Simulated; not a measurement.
# GeBaP2O8, r2SCAN: a self-consistent calculation at fixed positions

Program: an electronic-structure code (development build), plane waves with its own PAW datasets. The cell is strained, with displaced atoms. It was generated, and needn't be a real material.

## Input

Lengths are in Å, energies in eV and positions fractional. Keys for the starting density, mixing and convergence are left out.

```yaml
crystal:
  lattice:
    - [4.079167, 2.600121, -0.000316]
    - [4.077636, -2.597719, 0.000488]
    - [0.681897, 0.001418, -7.868857]
  atoms:
    - { symbol: Ge, position: [0.007507, 0.992533, 0.99453] }
    - { symbol: Ba, position: [0.00956, 0.991641, 0.511888] }
    - { symbol: P, position: [0.350901, 0.372868, 0.801609] }
    - { symbol: P, position: [0.627661, 0.603004, 0.190375] }
    - { symbol: O, position: [0.250155, 0.231308, 0.949132] }
    - { symbol: O, position: [0.761362, 0.749608, 0.055641] }
    - { symbol: O, position: [0.307669, 0.326925, 0.622022] }
    - { symbol: O, position: [0.653092, 0.676965, 0.364962] }
    - { symbol: O, position: [0.737666, 0.255413, 0.811298] }
    - { symbol: O, position: [0.78572, 0.283981, 0.178688] }
    - { symbol: O, position: [0.27612, 0.768437, 0.181098] }
    - { symbol: O, position: [0.251969, 0.719696, 0.801477] }
kpoints:
  mp_grid: { grid: [4, 4, 3], shift: [0.0, 0.5, 0.0] }
magnetization:
  spin_polarized: false
scf:
  occupations: { method: fermi_dirac }
  lower_state_search: "off"
hamiltonian:
  pseudopotentials: { kind: paw }
  xc: r2scan
basis:
  ecutwfc: 500
```

## Result

- Free energy: -16341.8107 eV per cell, -1361.8176 eV per atom (its zero depends on the PAW datasets)
- Energy extrapolated to zero smearing: -16341.8107 eV per cell
- Valence electrons: 82
- k-points at the start of the run: 24
- Spin: not polarised

Electrons near each atom are the smooth valence density's integral over a sphere (radii in Å: Ge 1.40, Ba 1.40, P 1.39, O 0.95). The spheres may overlap, only waves up to 11 Å⁻¹ are summed, and the values aren't ionic charges.

| Atom | Electrons |
|---|---|
| Ge 1 | 13.32 |
| Ba 2 | 7.31 |
| P 3 | 9.66 |
| P 4 | 11.07 |
| O 5 | 6.01 |
| O 6 | 5.99 |
| O 7 | 5.94 |
| O 8 | 5.97 |
| O 9 | 5.78 |
| O 10 | 6.09 |
| O 11 | 5.93 |
| O 12 | 5.94 |

Long-wave Fourier components of the smooth valence density, as the integral over the cell of the density times exp(-iG·r), in electrons:

| h k l | d, Å | Re | Im |
|---|---|---|---|
| 0 0 1 | 7.869 | 19.3 | 0.95 |
| 1 0 0 | 4.380 | 8.46 | -1.67 |
| 0 1 0 | 4.378 | 6.69 | 0.70 |
| 1 1 0 | 4.063 | 19.5 | -3.54 |
| 0 0 2 | 3.934 | 5.22 | -1.74 |
| 1 0 1 | 3.905 | 21.5 | 1.91 |
| 0 1 1 | 3.903 | 20.7 | 0.65 |
| 1 0 -1 | 3.753 | -4.84 | -0.27 |
| 0 1 -1 | 3.752 | -5.07 | -0.43 |
| 1 1 1 | 3.744 | -6.46 | -0.53 |
| 1 1 -1 | 3.490 | 20.9 | -1.86 |
| 1 0 2 | 2.997 | 13.4 | -2.16 |
| 0 1 2 | 2.996 | 15.1 | 0.07 |
| 1 1 2 | 2.957 | -3.23 | 1.82 |

This state isn't known to be the ground state.
